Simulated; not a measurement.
# Ag2Lu2, r2SCAN: a self-consistent calculation at fixed positions

Program: an electronic-structure code (development build), plane waves with its own PAW datasets. The cell is a known structure type with other elements put in, at an estimated volume. It was generated, and needn't be a real material.

## Input

Lengths are in Å, energies in eV and positions fractional. Keys for the starting density, mixing and convergence are left out.

```yaml
crystal:
  lattice:
    - [4.034888, 0.0, 0.0]
    - [2.017444, -5.676534, 0.0]
    - [0.0, 0.0, -4.598586]
  atoms:
    - { symbol: Ag, position: [0.425, 0.15, 0.0] }
    - { symbol: Ag, position: [0.575, 0.85, 0.5] }
    - { symbol: Lu, position: [0.165, 0.67, 0.0] }
    - { symbol: Lu, position: [0.835, 0.33, 0.5] }
kpoints:
  mp_grid: { grid: [5, 3, 4], shift: [0.5, 0.5, 0.5] }
magnetization:
  spin_polarized: false
scf:
  occupations: { method: fermi_dirac, width: 0.0897 }
  lower_state_search: "off"
hamiltonian:
  pseudopotentials: { kind: paw }
  xc: r2scan
basis:
  ecutwfc: 500
```

## Result

- Free energy: -44695.7939 eV per cell, -11173.9485 eV per atom (its zero depends on the PAW datasets)
- Energy extrapolated to zero smearing: -44695.7436 eV per cell
- Valence electrons: 88
- k-points at the start of the run: 16
- Spin: not polarised

Electrons near each atom are the smooth valence density's integral over a sphere (radii in Å: Ag 1.40, Lu 1.40). The spheres may overlap, only waves up to 11 Å⁻¹ are summed, and the values aren't ionic charges.

| Atom | Electrons |
|---|---|
| Ag 1 | 18.11 |
| Ag 2 | 18.11 |
| Lu 3 | 22.67 |
| Lu 4 | 22.67 |

Long-wave Fourier components of the smooth valence density, as the integral over the cell of the density times exp(-iG·r), in electrons:

| h k l | d, Å | Re | Im |
|---|---|---|---|
| 0 1 0 | 5.676 | -1.47 | 0.00 |
| 1 0 0 | 3.802 | -6.47 | 0.00 |
| 1 1 0 | 3.802 | -6.48 | 0.00 |
| 0 1 1 | 3.573 | 0.00 | 9.86 |
| 0 1 -1 | 3.573 | 0.00 | 9.86 |
| 1 0 1 | 2.930 | 0.00 | -40.3 |
| 1 0 -1 | 2.930 | 0.00 | -40.3 |
| 1 1 1 | 2.930 | 0.00 | 40.3 |
| 1 1 -1 | 2.930 | 0.00 | 40.3 |
| 0 2 0 | 2.838 | -25.3 | 0.00 |
| 1 2 0 | 2.760 | -36.2 | 0.00 |
| 1 -1 0 | 2.760 | -36.2 | 0.00 |
| 0 2 1 | 2.415 | 0.00 | -44.8 |
| 0 2 -1 | 2.415 | 0.00 | -44.8 |

This state isn't known to be the ground state.
